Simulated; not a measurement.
# N, PBE: a self-consistent calculation at fixed positions

Program: an electronic-structure code (development build), plane waves with its own PAW datasets. The system is an isolated atom, molecule or cluster in a periodic box.

## Input

Lengths are in Å, energies in eV and positions fractional. Keys for the starting density, mixing and convergence are left out.

```yaml
crystal:
  lattice:
    - [7.330464, 0.0, 0.0]
    - [0.0, 8.492156, 0.0]
    - [0.0, 0.0, 8.978703]
  atoms:
    - { symbol: "N", position: [0.974415, 0.580667, 0.456506] }
kpoints:
  mp_grid: { grid: [1, 1, 1], shift: [0.0, 0.0, 0.0] }
magnetization:
  spin_polarized: false
scf:
  occupations: { method: fermi_dirac }
  lower_state_search: "off"
hamiltonian:
  pseudopotentials: { kind: paw }
  xc: pbe
basis:
  ecutwfc: 420
```

## Result

- Free energy: -376.0238 eV per cell, -376.0238 eV per atom (its zero depends on the PAW datasets)
- Energy extrapolated to zero smearing: -375.8159 eV per cell
- Valence electrons: 5
- k-points at the start of the run: 1
- Spin: not polarised

Electrons near each atom are the smooth valence density's integral over a sphere (radii in Å: N 1.02). The spheres may overlap, only waves up to 11 Å⁻¹ are summed, and the values aren't ionic charges.

| Atom | Electrons |
|---|---|
| N 1 | 3.99 |

Long-wave Fourier components of the smooth valence density, as its integral over the cell times exp(-iG·r), in electrons:

| h k l | d, Å | Re | Im |
|---|---|---|---|
| 0 0 1 | 8.979 | -4.54 | -1.27 |
| 0 1 0 | 8.492 | -4.10 | 2.27 |
| 1 0 0 | 7.330 | 4.52 | 0.73 |
| 0 1 1 | 6.170 | 4.31 | -1.02 |
| 0 1 -1 | 6.170 | 3.15 | -3.11 |
| 1 0 1 | 5.678 | -3.93 | -1.82 |
| 1 0 -1 | 5.678 | -4.31 | 0.49 |
| 1 1 0 | 5.549 | -4.05 | 1.46 |
| 1 -1 0 | 5.549 | -3.38 | -2.67 |
| 1 1 1 | 4.720 | 4.07 | -0.30 |
| 1 1 -1 | 4.720 | 3.32 | -2.37 |
| 1 -1 1 | 4.720 | 2.40 | 3.30 |
| 1 -1 -1 | 4.720 | 3.77 | 1.57 |
| 0 0 2 | 4.489 | 3.41 | 2.08 |

This state isn't known to be the ground state.
